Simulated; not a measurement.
# H2Si2Ga2Ca2, HSE06: a self-consistent calculation at fixed positions

Program: an electronic-structure code (development build), plane waves with its own PAW datasets. The cell is strained, with displaced atoms. It was generated, and needn't be a real material.

## Input

Lengths are in Å, energies in eV and positions fractional. Keys for the starting density, mixing and convergence are left out.

```yaml
crystal:
  lattice:
    - [4.025545, -0.052058, -4.597093]
    - [-2.113958, 3.663464, -0.04819]
    - [4.006756, -0.192468, 4.580954]
  atoms:
    - { symbol: H, position: [0.38025, 0.400453, 0.287613] }
    - { symbol: H, position: [0.852011, 0.346139, 0.791302] }
    - { symbol: Si, position: [0.475393, 0.677045, 0.911558] }
    - { symbol: Si, position: [0.92653, 0.684399, 0.402846] }
    - { symbol: Ga, position: [0.075359, 0.332029, 0.617778] }
    - { symbol: Ga, position: [0.548685, 0.324535, 0.125976] }
    - { symbol: Ca, position: [0.979164, 0.016799, 0.04301] }
    - { symbol: Ca, position: [0.521688, 0.001067, 0.526921] }
kpoints:
  mp_grid: { grid: [2, 4, 2], shift: [0, 0, 0] }
magnetization:
  spin_polarized: false
scf:
  occupations: { method: fermi_dirac }
hamiltonian:
  pseudopotentials: { kind: paw }
  xc: hse06
basis:
  ecutwfc: 420
```

## Result

The hybrid ran on the mesh above. Its free energy and density were then corrected to a 3×5×4 mesh, by adding the change that a PBE run showed between the two meshes.

- Free energy: -12508.8819 eV per cell, -1563.6102 eV per atom (its zero depends on the PAW datasets)
- Valence electrons: 56
- k-points at the start of the run: 12
- Spin: not polarised

Electrons near each atom are the smooth valence density's integral over a sphere (radii in Å: H 0.66, Si 1.40, Ga 1.40, Ca 1.40). The spheres may overlap, only waves up to 11 Å⁻¹ are summed, and the values aren't ionic charges.

| Atom | Electrons |
|---|---|
| H 1 | 0.74 |
| H 2 | 0.68 |
| Si 3 | 3.46 |
| Si 4 | 3.50 |
| Ga 5 | 12.23 |
| Ga 6 | 12.55 |
| Ca 7 | 8.45 |
| Ca 8 | 8.46 |

Long-wave Fourier components of the smooth valence density, as its integral over the cell times exp(-iG·r), in electrons:

| h k l | d, Å | Re | Im |
|---|---|---|---|
| 1 0 0 | 5.531 | -1.08 | 1.37 |
| 0 0 1 | 5.432 | -0.48 | -1.32 |
| 1 0 -1 | 4.588 | -8.90 | -4.25 |
| 0 1 -1 | 3.875 | 0.61 | 0.04 |
| 1 -1 0 | 3.806 | 1.74 | 2.61 |
| 0 1 0 | 3.596 | 0.69 | -16.1 |
| 1 -1 1 | 3.596 | -1.64 | -16.3 |
| 1 0 1 | 3.417 | 1.26 | 13.9 |
| 1 1 -1 | 2.872 | 11.5 | 16.9 |
| 0 1 -2 | 2.844 | 26.8 | -2.26 |
| 2 -1 0 | 2.816 | 14.3 | 14.4 |
| 2 0 -1 | 2.811 | -0.75 | 6.44 |
| 1 -1 -1 | 2.790 | 23.9 | -5.95 |
| 1 0 -2 | 2.772 | 1.36 | 1.30 |

This state isn't known to be the ground state.
